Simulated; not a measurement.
# CrNaSe2, r2SCAN: a self-consistent calculation at fixed positions

Program: an electronic-structure code (development build), plane waves with its own PAW datasets. The cell is a known structure type with other elements put in, then strained and with its atoms displaced. It was generated, and needn't be a real material.

## Input

Lengths are in Å, energies in eV and positions fractional. Keys for the starting density, mixing and convergence are left out.

```yaml
crystal:
  lattice:
    - [0.014683, -1.849126, 3.1525]
    - [0.922001, -3.49098, -0.018103]
    - [7.076966, 0.027802, 0.050173]
  atoms:
    - { symbol: Cr, position: [0.904347, 0.077618, 0.989557] }
    - { symbol: Na, position: [0.49534, 0.986373, 0.476574] }
    - { symbol: Se, position: [0.182203, 0.564746, 0.785339] }
    - { symbol: Se, position: [0.760332, 0.460616, 0.201104] }
kpoints:
  mp_grid: { grid: [6, 6, 3], shift: [0.5, 0.5, 0.0] }
magnetization:
  spin_polarized: false
scf:
  occupations: { method: fermi_dirac }
  lower_state_search: "off"
hamiltonian:
  pseudopotentials: { kind: paw }
  xc: r2scan
basis:
  ecutwfc: 500
```

## Result

- Free energy: -15829.1390 eV per cell, -3957.2848 eV per atom (its zero depends on the PAW datasets)
- Energy extrapolated to zero smearing: -15829.0433 eV per cell
- Valence electrons: 55
- k-points at the start of the run: 54
- Spin: not polarised

Electrons near each atom are the smooth valence density's integral over a sphere (radii in Å: Cr 1.40, Na 1.40, Se 1.40). The spheres may overlap, only waves up to 11 Å⁻¹ are summed, and the values aren't ionic charges.

| Atom | Electrons |
|---|---|
| Cr 1 | 13.47 |
| Na 2 | 8.32 |
| Se 3 | 15.18 |
| Se 4 | 15.29 |

Long-wave Fourier components of the smooth valence density, as the integral over the cell of the density times exp(-iG·r), in electrons:

| h k l | d, Å | Re | Im |
|---|---|---|---|
| 0 0 1 | 6.787 | 12.2 | -0.04 |
| 0 0 2 | 3.394 | -3.65 | 1.60 |
| 1 0 0 | 3.165 | 6.62 | 6.31 |
| 0 1 1 | 3.111 | -10.3 | -5.07 |
| 1 1 0 | 3.092 | 4.64 | 0.49 |
| 1 0 -1 | 3.029 | -4.32 | 1.41 |
| 0 1 0 | 3.027 | -5.81 | -2.25 |
| 1 1 1 | 2.998 | -4.71 | 0.45 |
| 1 0 1 | 2.731 | 33.1 | 11.1 |
| 0 1 2 | 2.665 | 27.0 | -0.60 |
| 1 1 -1 | 2.660 | 34.5 | 1.35 |
| 0 1 -1 | 2.512 | 2.07 | -4.14 |
| 1 1 2 | 2.489 | -8.40 | -2.48 |
| 1 0 -2 | 2.488 | -11.9 | 4.06 |

This state isn't known to be the ground state. Spin polarisation was switched off, and a magnetic state may lie much lower.
